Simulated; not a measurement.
# As3Dy, a composed functional: a self-consistent calculation at fixed positions

Program: an electronic-structure code (development build), plane waves with its own PAW datasets. The cell is a known structure type with other elements put in, at an estimated volume. It was generated, and needn't be a real material.

## Input

Lengths are in Å, energies in eV and positions fractional. Keys for the starting density, mixing and convergence are left out.

```yaml
crystal:
  lattice:
    - [4.32213, 0.0, 0.0]
    - [0.0, 4.32213, 0.0]
    - [0.0, 0.0, 4.32213]
  atoms:
    - { symbol: As, position: [0.0, 0.5, 0.5] }
    - { symbol: As, position: [0.5, 0.0, 0.5] }
    - { symbol: As, position: [0.5, 0.5, 0.0] }
    - { symbol: Dy, position: [0.0, 0.0, 0.0] }
kpoints:
  mp_grid: { grid: [4, 4, 4], shift: [0.0, 0.0, 0.0] }
magnetization:
  spin_polarized: false
scf:
  occupations: { method: fermi_dirac }
  lower_state_search: "off"
hamiltonian:
  pseudopotentials: { kind: paw }
  xc:
    exchange: { pbe: { weight: 1.0, kappa: 1.179, mu: 0.2114 } }
    correlation: pbesol
basis:
  ecutwfc: 420
```

## Result

- Free energy: -25198.9238 eV per cell, -6299.7309 eV per atom (its zero depends on the PAW datasets)
- Energy extrapolated to zero smearing: -25198.5790 eV per cell
- Valence electrons: 65
- k-points at the start of the run: 10
- Spin: not polarised

Electrons near each atom are the smooth valence density's integral over a sphere (radii in Å: As 1.40, Dy 1.40). The spheres may overlap, only waves up to 11 Å⁻¹ are summed, and the values aren't ionic charges.

| Atom | Electrons |
|---|---|
| As 1 | 13.92 |
| As 2 | 13.92 |
| As 3 | 13.92 |
| Dy 4 | 17.98 |

Long-wave Fourier components of the smooth valence density, as its integral over the cell times exp(-iG·r), in electrons:

| h k l | d, Å | Re | Im |
|---|---|---|---|
| 0 0 1 | 4.322 | 3.49 | 0.00 |
| 0 1 0 | 4.322 | 3.49 | 0.00 |
| 1 0 0 | 4.322 | 3.49 | 0.00 |
| 0 1 1 | 3.056 | 2.64 | 0.00 |
| 0 1 -1 | 3.056 | 2.64 | 0.00 |
| 1 0 1 | 3.056 | 2.64 | 0.00 |
| 1 0 -1 | 3.056 | 2.64 | 0.00 |
| 1 1 0 | 3.056 | 2.64 | 0.00 |
| 1 -1 0 | 3.056 | 2.64 | 0.00 |
| 1 1 1 | 2.495 | 37.2 | 0.00 |
| 1 1 -1 | 2.495 | 37.2 | 0.00 |
| 1 -1 1 | 2.495 | 37.2 | 0.00 |
| 1 -1 -1 | 2.495 | 37.2 | 0.00 |
| 0 0 2 | 2.161 | 32.5 | 0.00 |

This state isn't known to be the ground state.
